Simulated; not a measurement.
# Se4Ga2Ru, PBE: a self-consistent calculation at fixed positions

Program: an electronic-structure code (development build), plane waves with its own PAW datasets. The cell is a known structure type with other elements put in, at an estimated volume. It was generated, and needn't be a real material.

## Input

Lengths are in Å, energies in eV and positions fractional. Keys for the starting density, mixing and convergence are left out.

```yaml
crystal:
  lattice:
    - [0.0, 5.703366, 0.0]
    - [5.703366, 0.0, 0.0]
    - [2.851683, 2.851683, -5.327974]
  atoms:
    - { symbol: Se, position: [0.39, 0.38, 0.74] }
    - { symbol: Se, position: [0.62, 0.13, 0.26] }
    - { symbol: Se, position: [0.87, 0.88, 0.74] }
    - { symbol: Se, position: [0.12, 0.61, 0.26] }
    - { symbol: Ga, position: [0.75, 0.25, 0.5] }
    - { symbol: Ga, position: [0.5, 0.5, 0.0] }
    - { symbol: Ru, position: [0.0, 0.0, 0.0] }
kpoints:
  mp_grid: { grid: [4, 4, 4], shift: [0.0, 0.0, 0.5] }
magnetization:
  spin_polarized: false
scf:
  occupations: { method: fermi_dirac }
  lower_state_search: "off"
hamiltonian:
  pseudopotentials: { kind: paw }
  xc: pbe
basis:
  ecutwfc: 420
```

## Result

- Free energy: -35322.2472 eV per cell, -5046.0353 eV per atom (its zero depends on the PAW datasets)
- Energy extrapolated to zero smearing: -35322.1461 eV per cell
- Valence electrons: 106
- k-points at the start of the run: 12
- Spin: not polarised

Electrons near each atom are the smooth valence density's integral over a sphere (radii in Å: Se 1.40, Ga 1.40, Ru 1.40). The spheres may overlap, only waves up to 11 Å⁻¹ are summed, and the values aren't ionic charges.

| Atom | Electrons |
|---|---|
| Se 1 | 15.11 |
| Se 2 | 15.11 |
| Se 3 | 15.11 |
| Se 4 | 15.11 |
| Ga 5 | 12.36 |
| Ga 6 | 12.20 |
| Ru 7 | 15.01 |

Long-wave Fourier components of the smooth valence density, as its integral over the cell times exp(-iG·r), in electrons:

| h k l | d, Å | Re | Im |
|---|---|---|---|
| 0 0 1 | 5.328 | 9.90 | 0.00 |
| 0 1 0 | 5.028 | 0.90 | -12.3 |
| 0 1 1 | 5.028 | 0.90 | 12.3 |
| 1 0 0 | 5.028 | 0.90 | 12.3 |
| 1 0 1 | 5.028 | 0.90 | -12.3 |
| 1 1 1 | 4.033 | 11.8 | 0.00 |
| 1 -1 0 | 4.033 | 11.8 | 0.00 |
| 1 1 0 | 3.216 | 29.0 | 45.3 |
| 1 1 2 | 3.216 | 29.0 | -45.3 |
| 1 -1 1 | 3.216 | 29.0 | 45.3 |
| 1 -1 -1 | 3.216 | 29.0 | -45.3 |
| 0 1 2 | 3.015 | 1.69 | -8.07 |
| 0 1 -1 | 3.015 | 1.69 | 8.07 |
| 1 0 2 | 3.015 | 1.69 | 8.07 |

This state isn't known to be the ground state.
